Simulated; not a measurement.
# Ge21La7Co7, r2SCAN: a self-consistent calculation at fixed positions

Program: an electronic-structure code (development build), plane waves with its own PAW datasets. The cell is a slab in vacuum. It was generated, and needn't be a real material.

## Input

Lengths are in Å, energies in eV and positions fractional. Keys for the starting density, mixing and convergence are left out.

```yaml
crystal:
  lattice:
    - [4.185182, 0.0, 0.0]
    - [0.108026, 4.214833, 0.0]
    - [0.0, 0.0, 45.542207]
  atoms:
    - { symbol: Ge, position: [0.837242, 0.838941, 0.088652] }
    - { symbol: Ge, position: [0.339382, 0.332297, 0.193782] }
    - { symbol: Ge, position: [0.867818, 0.869389, 0.300444] }
    - { symbol: Ge, position: [0.388657, 0.370073, 0.407871] }
    - { symbol: Ge, position: [0.911107, 0.879807, 0.51325] }
    - { symbol: Ge, position: [0.407997, 0.393406, 0.619525] }
    - { symbol: Ge, position: [0.951971, 0.906782, 0.725907] }
    - { symbol: La, position: [0.33409, 0.334842, 0.073732] }
    - { symbol: La, position: [0.841338, 0.842334, 0.181449] }
    - { symbol: La, position: [0.343609, 0.35245, 0.286066] }
    - { symbol: La, position: [0.870181, 0.863322, 0.394651] }
    - { symbol: La, position: [0.397372, 0.374194, 0.500235] }
    - { symbol: La, position: [0.916557, 0.898101, 0.606397] }
    - { symbol: La, position: [0.440859, 0.400232, 0.712103] }
    - { symbol: Ge, position: [0.324398, 0.817915, 0.017861] }
    - { symbol: Ge, position: [0.831223, 0.323152, 0.125475] }
    - { symbol: Ge, position: [0.353001, 0.85148, 0.229523] }
    - { symbol: Ge, position: [0.86872, 0.342602, 0.337658] }
    - { symbol: Ge, position: [0.374941, 0.875154, 0.443792] }
    - { symbol: Ge, position: [0.916484, 0.380498, 0.549255] }
    - { symbol: Ge, position: [0.427457, 0.896006, 0.657111] }
    - { symbol: Ge, position: [0.810229, 0.324387, 0.018558] }
    - { symbol: Ge, position: [0.337634, 0.829412, 0.124261] }
    - { symbol: Ge, position: [0.859188, 0.354353, 0.230582] }
    - { symbol: Ge, position: [0.367715, 0.865214, 0.337679] }
    - { symbol: Ge, position: [0.889451, 0.369379, 0.44489] }
    - { symbol: Ge, position: [0.408905, 0.884563, 0.548767] }
    - { symbol: Ge, position: [0.923206, 0.400272, 0.657641] }
    - { symbol: Co, position: [0.815018, 0.806599, 0.039146] }
    - { symbol: Co, position: [0.331034, 0.326314, 0.146265] }
    - { symbol: Co, position: [0.86556, 0.830043, 0.25253] }
    - { symbol: Co, position: [0.380398, 0.374937, 0.361005] }
    - { symbol: Co, position: [0.877958, 0.872598, 0.466808] }
    - { symbol: Co, position: [0.394724, 0.391601, 0.570669] }
    - { symbol: Co, position: [0.925265, 0.889876, 0.678132] }
kpoints:
  mp_grid: { grid: [4, 4, 1], shift: [0.5, 0.0, 0.0] }
magnetization:
  spin_polarized: false
scf:
  occupations: { method: fermi_dirac, width: 0.0772 }
  lower_state_search: "off"
hamiltonian:
  pseudopotentials: { kind: paw }
  xc: r2scan
basis:
  ecutwfc: 500
```

## Result

- Free energy: -170148.7462 eV per cell, -4861.3927 eV per atom (its zero depends on the PAW datasets)
- Energy extrapolated to zero smearing: -170148.5885 eV per cell
- Valence electrons: 490
- k-points at the start of the run: 8
- Spin: not polarised

Electrons near each atom are the smooth valence density's integral over a sphere (radii in Å: Ge 1.40, La 1.40, Co 1.39). The spheres may overlap, only waves up to 11 Å⁻¹ are summed, and the values aren't ionic charges.

| Atom | Electrons |
|---|---|
| Ge 1 | 13.32 |
| Ge 2 | 13.45 |
| Ge 3 | 13.36 |
| Ge 4 | 13.46 |
| Ge 5 | 13.51 |
| Ge 6 | 13.30 |
| Ge 7 | 13.13 |
| La 8 | 8.35 |
| La 9 | 8.36 |
| La 10 | 8.32 |
| La 11 | 8.33 |
| La 12 | 8.35 |
| La 13 | 8.31 |
| La 14 | 8.25 |
| Ge 15 | 12.94 |
| Ge 16 | 13.27 |
| Ge 17 | 13.28 |
| Ge 18 | 13.20 |
| Ge 19 | 13.26 |
| Ge 20 | 13.32 |
| Ge 21 | 13.26 |
| Ge 22 | 12.96 |
| Ge 23 | 13.25 |
| Ge 24 | 13.28 |
| Ge 25 | 13.20 |
| Ge 26 | 13.25 |
| Ge 27 | 13.29 |
| Ge 28 | 13.25 |
| Co 29 | 17.24 |
| Co 30 | 17.37 |
| Co 31 | 17.31 |
| Co 32 | 17.31 |
| Co 33 | 17.38 |
| Co 34 | 17.30 |
| Co 35 | 17.36 |

Long-wave Fourier components of the smooth valence density, as the integral over the cell of the density times exp(-iG·r), in electrons:

| h k l | d, Å | Re | Im |
|---|---|---|---|
| 0 0 1 | 45.542 | -100 | -112 |
| 0 0 2 | 22.771 | 14.2 | -104 |
| 0 0 3 | 15.181 | 36.5 | -26.9 |
| 0 0 4 | 11.386 | -1.06 | 1.86 |
| 0 0 5 | 9.108 | -13.6 | -29.9 |
| 0 0 6 | 7.590 | 21.2 | -34.5 |
| 0 0 7 | 6.506 | 20.3 | 2.19 |
| 0 0 8 | 5.693 | -1.10 | -7.02 |
| 0 0 9 | 5.060 | 70.4 | -50.6 |
| 0 0 10 | 4.554 | -56.7 | -53.2 |
| 0 1 0 | 4.215 | 12.0 | 14.7 |
| 0 1 1 | 4.197 | -3.16 | 16.9 |
| 0 1 -1 | 4.197 | 10.3 | 2.03 |
| 1 0 0 | 4.184 | 15.2 | 9.34 |

This state isn't known to be the ground state. Spin polarisation was switched off, and a magnetic state may lie much lower.
